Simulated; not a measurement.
# LaH2, PBE: a self-consistent calculation at fixed positions

Program: an electronic-structure code (development build), plane waves with its own PAW datasets. The cell is a known structure type with other elements put in, at an estimated volume. It was generated, and needn't be a real material.

## Input

Lengths are in Å, energies in eV and positions fractional. Keys for the starting density, mixing and convergence are left out.

```yaml
crystal:
  lattice:
    - [0.0, 2.867387, 2.867387]
    - [2.867387, 0.0, 2.867387]
    - [2.867387, 2.867387, 0.0]
  atoms:
    - { symbol: La, position: [0.0, 0.0, 0.0] }
    - { symbol: H, position: [0.25, 0.25, 0.25] }
    - { symbol: H, position: [0.75, 0.75, 0.75] }
kpoints:
  mp_grid: { grid: [5, 5, 5], shift: [0.0, 0.0, 0.0] }
magnetization:
  spin_polarized: false
scf:
  occupations: { method: fermi_dirac }
  lower_state_search: "off"
hamiltonian:
  pseudopotentials: { kind: paw }
  xc: pbe
basis:
  ecutwfc: 420
```

## Result

- Free energy: -6283.7107 eV per cell, -2094.5702 eV per atom (its zero depends on the PAW datasets)
- Energy extrapolated to zero smearing: -6283.6839 eV per cell
- Valence electrons: 13
- k-points at the start of the run: 10
- Spin: not polarised

Electrons near each atom are the smooth valence density's integral over a sphere (radii in Å: La 1.40, H 0.66). The spheres may overlap, only waves up to 11 Å⁻¹ are summed, and the values aren't ionic charges.

| Atom | Electrons |
|---|---|
| La 1 | 8.14 |
| H 2 | 0.66 |
| H 3 | 0.66 |

Long-wave Fourier components of the smooth valence density, as its integral over the cell times exp(-iG·r), in electrons:

| h k l | d, Å | Re | Im |
|---|---|---|---|
| 0 0 1 | 3.311 | 4.62 | 0.00 |
| 0 1 0 | 3.311 | 4.62 | 0.00 |
| 1 0 0 | 3.311 | 4.62 | 0.00 |
| 1 1 1 | 3.311 | 4.62 | 0.00 |
| 0 1 1 | 2.867 | 2.24 | 0.00 |
| 1 0 1 | 2.867 | 2.24 | 0.00 |
| 1 1 0 | 2.867 | 2.24 | 0.00 |
| 0 1 -1 | 2.027 | 2.52 | 0.00 |
| 1 0 -1 | 2.027 | 2.52 | 0.00 |
| 1 1 2 | 2.027 | 2.52 | 0.00 |
| 1 2 1 | 2.027 | 2.52 | 0.00 |
| 1 -1 0 | 2.027 | 2.52 | 0.00 |
| 2 1 1 | 2.027 | 2.52 | 0.00 |
| 0 1 2 | 1.729 | 0.69 | 0.00 |

This state isn't known to be the ground state.
